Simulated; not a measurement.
# TaMg2Li2Si2, PBE: a self-consistent calculation at fixed positions

Program: an electronic-structure code (development build), plane waves with its own PAW datasets. The cell is a known structure type with other elements put in, then strained and with its atoms displaced. It was generated, and needn't be a real material.

## Input

Lengths are in Å, energies in eV and positions fractional. Keys for the starting density, mixing and convergence are left out.

```yaml
crystal:
  lattice:
    - [2.108683, 3.659306, 0.034363]
    - [-2.07539, 3.640084, 0.098435]
    - [-2.208026, 1.352387, 8.048987]
  atoms:
    - { symbol: Ta, position: [0.037013, 0.968213, 0.001345] }
    - { symbol: Mg, position: [0.876293, 0.209011, 0.588768] }
    - { symbol: Mg, position: [0.077601, 0.726697, 0.423732] }
    - { symbol: Li, position: [0.447652, 0.115411, 0.283417] }
    - { symbol: Li, position: [0.602233, 0.843009, 0.71965] }
    - { symbol: Si, position: [0.809023, 0.447436, 0.272207] }
    - { symbol: Si, position: [0.218194, 0.527485, 0.7495] }
kpoints:
  mp_grid: { grid: [5, 5, 3], shift: [0.5, 0.5, 0.5] }
magnetization:
  spin_polarized: false
scf:
  occupations: { method: methfessel_paxton, width: 0.0494 }
  lower_state_search: "off"
hamiltonian:
  pseudopotentials: { kind: paw }
  xc: pbe
basis:
  ecutwfc: 420
```

## Result

- Free energy: -15457.6174 eV per cell, -2208.2311 eV per atom (its zero depends on the PAW datasets)
- Energy extrapolated to zero smearing: -15457.6170 eV per cell
- Valence electrons: 47
- k-points at the start of the run: 38
- Spin: not polarised

Electrons near each atom are the smooth valence density's integral over a sphere (radii in Å: Ta 1.40, Mg 1.40, Li 1.40, Si 1.40). The spheres may overlap, only waves up to 11 Å⁻¹ are summed, and the values aren't ionic charges.

| Atom | Electrons |
|---|---|
| Ta 1 | 10.60 |
| Mg 2 | 9.31 |
| Mg 3 | 9.28 |
| Li 4 | 3.16 |
| Li 5 | 3.20 |
| Si 6 | 3.35 |
| Si 7 | 3.34 |

Long-wave Fourier components of the smooth valence density, as its integral over the cell times exp(-iG·r), in electrons:

| h k l | d, Å | Re | Im |
|---|---|---|---|
| 0 0 1 | 7.988 | -6.18 | 0.58 |
| 0 0 2 | 3.994 | 8.50 | -0.12 |
| 1 0 0 | 3.598 | 17.1 | 0.51 |
| 0 1 1 | 3.596 | 10.1 | 2.15 |
| 1 1 0 | 3.587 | 12.9 | 3.16 |
| 1 1 1 | 3.526 | 4.16 | -0.92 |
| 1 0 -1 | 3.495 | 0.72 | -3.19 |
| 0 1 0 | 3.417 | 7.81 | 1.79 |
| 0 1 2 | 3.157 | -3.95 | -0.53 |
| 1 0 1 | 3.102 | -6.72 | -3.26 |
| 1 1 -1 | 3.066 | -4.20 | -5.10 |
| 1 1 2 | 2.955 | 4.79 | -1.79 |
| 1 0 -2 | 2.913 | 6.78 | -1.99 |
| 0 1 -1 | 2.825 | 1.36 | -0.19 |

This state isn't known to be the ground state.
